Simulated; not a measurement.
# Mn2O4, r2SCAN +U: a self-consistent calculation at fixed positions

Program: an electronic-structure code (development build), plane waves with its own PAW datasets. The cell is a known structure type with other elements put in, at an estimated volume. It was generated, and needn't be a real material.

## Input

Lengths are in Å, energies in eV and positions fractional. Keys for the starting density, mixing and convergence are left out.

```yaml
crystal:
  lattice:
    - [4.40139983, 0.0, 0.0]
    - [0.0, 4.40139983, 0.0]
    - [0.0, 0.0, 2.89326756]
  atoms:
    - { symbol: Mn, position: [0.0, 0.0, 0.0], spin: 3.0 }
    - { symbol: Mn, position: [0.5, 0.5, 0.5], spin: -3.0 }
    - { symbol: O, position: [0.304, 0.304, 0.0] }
    - { symbol: O, position: [0.696, 0.696, 0.0] }
    - { symbol: O, position: [0.804, 0.196, 0.5] }
    - { symbol: O, position: [0.196, 0.804, 0.5] }
kpoints:
  mp_grid: { grid: [4, 4, 6], shift: [0.5, 0.5, 0.5] }
magnetization:
  spin_polarized: true
scf:
  occupations: { method: fermi_dirac, width: 0.0165 }
hamiltonian:
  pseudopotentials: { kind: paw }
  xc: r2scan
  hubbard:
    projectors: all-electron-ortho-atomic
    sites: [{ species: Mn, l: d, u_eff: 1.68 }]
basis:
  ecutwfc: 500
```

## Result

- Free energy: -10081.7022 eV per cell, -1680.2837 eV per atom (its zero depends on the PAW datasets)
- Energy extrapolated to zero smearing: -10081.7022 eV per cell
- Valence electrons: 54
- k-points at the start of the run: 18
- Spin: collinear
- Total spin moment of the cell: about 0.0 μB

Electrons near each atom are the smooth valence density's integral over a sphere (radii in Å: Mn 1.40, O 0.95). The spheres may overlap, only waves up to 11 Å⁻¹ are summed, and the values aren't ionic charges. The spin moments are the program's own, from other spheres that don't overlap.

| Atom | Electrons | Spin moment, μB |
|---|---|---|
| Mn 1 | 15.78 | 2.54 |
| Mn 2 | 15.78 | -2.54 |
| O 3 | 5.78 | -0.02 |
| O 4 | 5.78 | -0.02 |
| O 5 | 5.78 | 0.02 |
| O 6 | 5.78 | 0.02 |

Long-wave Fourier components of the smooth valence density, as its integral over the cell times exp(-iG·r), in electrons:

| h k l | d, Å | Re | Im |
|---|---|---|---|
| 1 1 0 | 3.112 | 22.6 | 0.00 |
| 1 -1 0 | 3.112 | 22.6 | 0.00 |
| 0 1 1 | 2.418 | 12.5 | 0.00 |
| 0 1 -1 | 2.418 | 12.5 | 0.00 |
| 1 0 1 | 2.418 | 12.5 | 0.00 |
| 1 0 -1 | 2.418 | 12.5 | 0.00 |
| 0 2 0 | 2.201 | 5.68 | 0.00 |
| 2 0 0 | 2.201 | 5.68 | 0.00 |
| 1 1 1 | 2.119 | -11.7 | 0.00 |
| 1 1 -1 | 2.119 | -11.7 | 0.00 |
| 1 -1 1 | 2.119 | 11.7 | 0.00 |
| 1 -1 -1 | 2.119 | 11.7 | 0.00 |
| 1 2 0 | 1.968 | 7.07 | 0.00 |
| 1 -2 0 | 1.968 | -7.07 | 0.00 |

This state isn't known to be the ground state.
